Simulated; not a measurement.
# GaVCo2, r2SCAN: a self-consistent calculation at fixed positions

Program: an electronic-structure code (development build), plane waves with its own PAW datasets. The cell is a known structure type with other elements put in, then strained and with its atoms displaced. It was generated, and needn't be a real material.

## Input

Lengths are in Å, energies in eV and positions fractional. Keys for the starting density, mixing and convergence are left out.

```yaml
crystal:
  lattice:
    - [-0.006632, 2.955942, 2.956049]
    - [2.836079, -0.032755, 2.982171]
    - [2.79889, 2.944875, 0.004435]
  atoms:
    - { symbol: Ga, position: [0.055754, 0.060746, 0.941777] }
    - { symbol: V, position: [0.50636, 0.520295, 0.46779] }
    - { symbol: Co, position: [0.304303, 0.195273, 0.241401] }
    - { symbol: Co, position: [0.844547, 0.743885, 0.720038] }
kpoints:
  mp_grid: { grid: [5, 5, 5], shift: [0.0, 0.0, 0.5] }
magnetization:
  spin_polarized: false
scf:
  occupations: { method: fermi_dirac, width: 0.0174 }
  lower_state_search: "off"
hamiltonian:
  pseudopotentials: { kind: paw }
  xc: r2scan
basis:
  ecutwfc: 500
```

## Result

- Free energy: -16970.3928 eV per cell, -4242.5982 eV per atom (its zero depends on the PAW datasets)
- Energy extrapolated to zero smearing: -16970.3893 eV per cell
- Valence electrons: 60
- k-points at the start of the run: 63
- Spin: not polarised

Electrons near each atom are the smooth valence density's integral over a sphere (radii in Å: Ga 1.40, V 1.40, Co 1.39). The spheres may overlap, only waves up to 11 Å⁻¹ are summed, and the values aren't ionic charges.

| Atom | Electrons |
|---|---|
| Ga 1 | 12.56 |
| V 2 | 12.43 |
| Co 3 | 17.02 |
| Co 4 | 17.03 |

Long-wave Fourier components of the smooth valence density, as the integral over the cell of the density times exp(-iG·r), in electrons:

| h k l | d, Å | Re | Im |
|---|---|---|---|
| 0 1 0 | 3.404 | 4.07 | -1.69 |
| 1 0 0 | 3.364 | 3.13 | -4.52 |
| 1 1 1 | 3.353 | -5.54 | -2.91 |
| 0 0 1 | 3.345 | -1.55 | 1.42 |
| 1 1 0 | 2.967 | -8.41 | -0.84 |
| 1 0 1 | 2.966 | -6.42 | 10.1 |
| 0 1 1 | 2.820 | -6.53 | -7.09 |
| 0 1 -1 | 2.105 | 30.3 | -5.44 |
| 2 1 1 | 2.090 | 26.5 | -15.6 |
| 1 -1 0 | 2.060 | 28.3 | -11.3 |
| 1 2 1 | 2.055 | 29.2 | -4.67 |
| 1 0 -1 | 2.034 | 26.7 | -16.5 |
| 1 1 2 | 2.029 | 31.7 | 0.69 |
| 1 -1 1 | 1.793 | -0.19 | 1.84 |

This state isn't known to be the ground state. Spin polarisation was switched off, and a magnetic state may lie much lower.
